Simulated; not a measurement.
# Br6Pr2, PBE: a self-consistent calculation at fixed positions

Program: an electronic-structure code (development build), plane waves with its own PAW datasets. The cell is strained, with displaced atoms. It was generated, and needn't be a real material.

## Input

Lengths are in Å, energies in eV and positions fractional. Keys for the starting density, mixing and convergence are left out.

```yaml
crystal:
  lattice:
    - [4.044848, 6.724092, 0.102974]
    - [-3.897264, 6.638884, 0.07934]
    - [0.013171, 0.05866, 4.330792]
  atoms:
    - { symbol: Br, position: [0.313167, 0.059027, 0.272153] }
    - { symbol: Br, position: [0.915655, 0.411872, 0.757286] }
    - { symbol: Br, position: [0.613071, 0.309677, 0.244703] }
    - { symbol: Br, position: [0.736142, 0.921263, 0.745839] }
    - { symbol: Br, position: [0.084722, 0.66986, 0.354416] }
    - { symbol: Br, position: [0.360639, 0.740632, 0.778067] }
    - { symbol: Pr, position: [0.70982, 0.674494, 0.26709] }
    - { symbol: Pr, position: [0.354062, 0.285099, 0.759449] }
kpoints:
  mp_grid: { grid: [3, 3, 4], shift: [0.0, 0.0, 0.0] }
magnetization:
  spin_polarized: false
scf:
  occupations: { method: fermi_dirac }
  lower_state_search: "off"
hamiltonian:
  pseudopotentials: { kind: paw }
  xc: pbe
basis:
  ecutwfc: 420
```

## Result

- Free energy: -30580.3017 eV per cell, -3822.5377 eV per atom (its zero depends on the PAW datasets)
- Energy extrapolated to zero smearing: -30579.7705 eV per cell
- Valence electrons: 68
- k-points at the start of the run: 19
- Spin: not polarised

Electrons near each atom are the smooth valence density's integral over a sphere (radii in Å: Br 1.40, Pr 1.40). The spheres may overlap, only waves up to 11 Å⁻¹ are summed, and the values aren't ionic charges.

| Atom | Electrons |
|---|---|
| Br 1 | 6.16 |
| Br 2 | 6.17 |
| Br 3 | 6.11 |
| Br 4 | 6.16 |
| Br 5 | 6.09 |
| Br 6 | 6.07 |
| Pr 7 | 10.34 |
| Pr 8 | 10.32 |

Long-wave Fourier components of the smooth valence density, as its integral over the cell times exp(-iG·r), in electrons:

| h k l | d, Å | Re | Im |
|---|---|---|---|
| 1 0 0 | 6.891 | -10.0 | 1.56 |
| 0 1 0 | 6.761 | -6.82 | 2.33 |
| 1 1 0 | 6.678 | -14.4 | 1.73 |
| 0 0 1 | 4.330 | -2.78 | 0.95 |
| 1 -1 0 | 3.970 | 3.55 | -8.40 |
| 2 1 0 | 3.920 | 3.14 | -3.34 |
| 1 2 0 | 3.848 | 5.03 | 2.48 |
| 1 0 1 | 3.697 | 4.65 | -0.06 |
| 1 1 1 | 3.679 | -4.08 | -2.77 |
| 0 1 1 | 3.661 | 7.74 | -1.60 |
| 1 0 -1 | 3.635 | -9.12 | 0.44 |
| 0 1 -1 | 3.631 | -6.48 | -3.40 |
| 1 1 -1 | 3.589 | 6.54 | -0.75 |
| 2 0 0 | 3.446 | -9.99 | 5.14 |

This state isn't known to be the ground state.
